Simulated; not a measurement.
# P4Ba2Sb8Si, PBE: a self-consistent calculation at fixed positions

Program: an electronic-structure code (development build), plane waves with its own PAW datasets. The cell is a crystal's, with a point defect. It was generated, and needn't be a real material.

## Input

Lengths are in Å, energies in eV and positions fractional. Keys for the starting density, mixing and convergence are left out.

```yaml
crystal:
  lattice:
    - [-3.677247, 4.810837, 0.021937]
    - [3.589539, -0.010421, 11.812443]
    - [3.681515, 4.813974, -0.031671]
  atoms:
    - { symbol: P, position: [0.282287, 0.584738, 0.966686] }
    - { symbol: P, position: [0.972922, 0.92943, 0.275649] }
    - { symbol: P, position: [0.701205, 0.421756, 0.054694] }
    - { symbol: P, position: [0.036888, 0.077039, 0.709522] }
    - { symbol: Ba, position: [0.109047, 0.250103, 0.147051] }
    - { symbol: Ba, position: [0.868633, 0.745694, 0.874733] }
    - { symbol: Sb, position: [0.115996, 0.597592, 0.398688] }
    - { symbol: Sb, position: [0.491178, 0.590957, 0.508025] }
    - { symbol: Sb, position: [0.505674, 0.905038, 0.473206] }
    - { symbol: Sb, position: [0.397246, 0.911274, 0.130316] }
    - { symbol: Sb, position: [0.881842, 0.412235, 0.596307] }
    - { symbol: Sb, position: [0.518715, 0.407083, 0.503896] }
    - { symbol: Sb, position: [0.492682, 0.090531, 0.53477] }
    - { symbol: Sb, position: [0.607542, 0.101282, 0.875805] }
    - { symbol: Si, position: [0.798377, 0.968716, 0.014718] }
kpoints:
  mp_grid: { grid: [3, 2, 3], shift: [0.5, 0.5, 0.0] }
magnetization:
  spin_polarized: false
scf:
  occupations: { method: fermi_dirac }
  lower_state_search: "off"
hamiltonian:
  pseudopotentials: { kind: paw }
  xc: pbe
basis:
  ecutwfc: 420
```

## Result

- Free energy: -67421.3654 eV per cell, -4494.7577 eV per atom (its zero depends on the PAW datasets)
- Energy extrapolated to zero smearing: -67421.2268 eV per cell
- Valence electrons: 164
- k-points at the start of the run: 9
- Spin: not polarised

Electrons near each atom are the smooth valence density's integral over a sphere (radii in Å: P 1.39, Ba 1.40, Sb 1.40, Si 1.40). The spheres may overlap, only waves up to 11 Å⁻¹ are summed, and the values aren't ionic charges.

| Atom | Electrons |
|---|---|
| P 1 | 4.22 |
| P 2 | 4.61 |
| P 3 | 4.20 |
| P 4 | 4.66 |
| Ba 5 | 7.29 |
| Ba 6 | 7.32 |
| Sb 7 | 13.45 |
| Sb 8 | 13.51 |
| Sb 9 | 13.64 |
| Sb 10 | 13.77 |
| Sb 11 | 13.52 |
| Sb 12 | 13.61 |
| Sb 13 | 13.60 |
| Sb 14 | 13.71 |
| Si 15 | 4.39 |

Long-wave Fourier components of the smooth valence density, as its integral over the cell times exp(-iG·r), in electrons:

| h k l | d, Å | Re | Im |
|---|---|---|---|
| 0 1 0 | 11.838 | 3.20 | 0.69 |
| 0 2 0 | 5.919 | 36.8 | -0.63 |
| 0 0 1 | 5.695 | -35.1 | -0.52 |
| 1 0 0 | 5.687 | -35.0 | 4.23 |
| 0 1 1 | 5.660 | 39.4 | -0.68 |
| 1 -1 0 | 5.659 | -34.5 | 0.69 |
| 1 0 1 | 4.812 | 0.60 | 0.47 |
| 0 1 -1 | 4.728 | 12.9 | 1.04 |
| 1 1 0 | 4.720 | -10.7 | 1.25 |
| 1 -2 0 | 4.673 | -12.5 | 2.61 |
| 0 2 1 | 4.670 | -8.57 | -0.47 |
| 1 -1 1 | 4.461 | 12.6 | 3.23 |
| 1 1 1 | 4.455 | -11.0 | 4.46 |
| 0 3 0 | 3.946 | 1.60 | 1.05 |

This state isn't known to be the ground state.
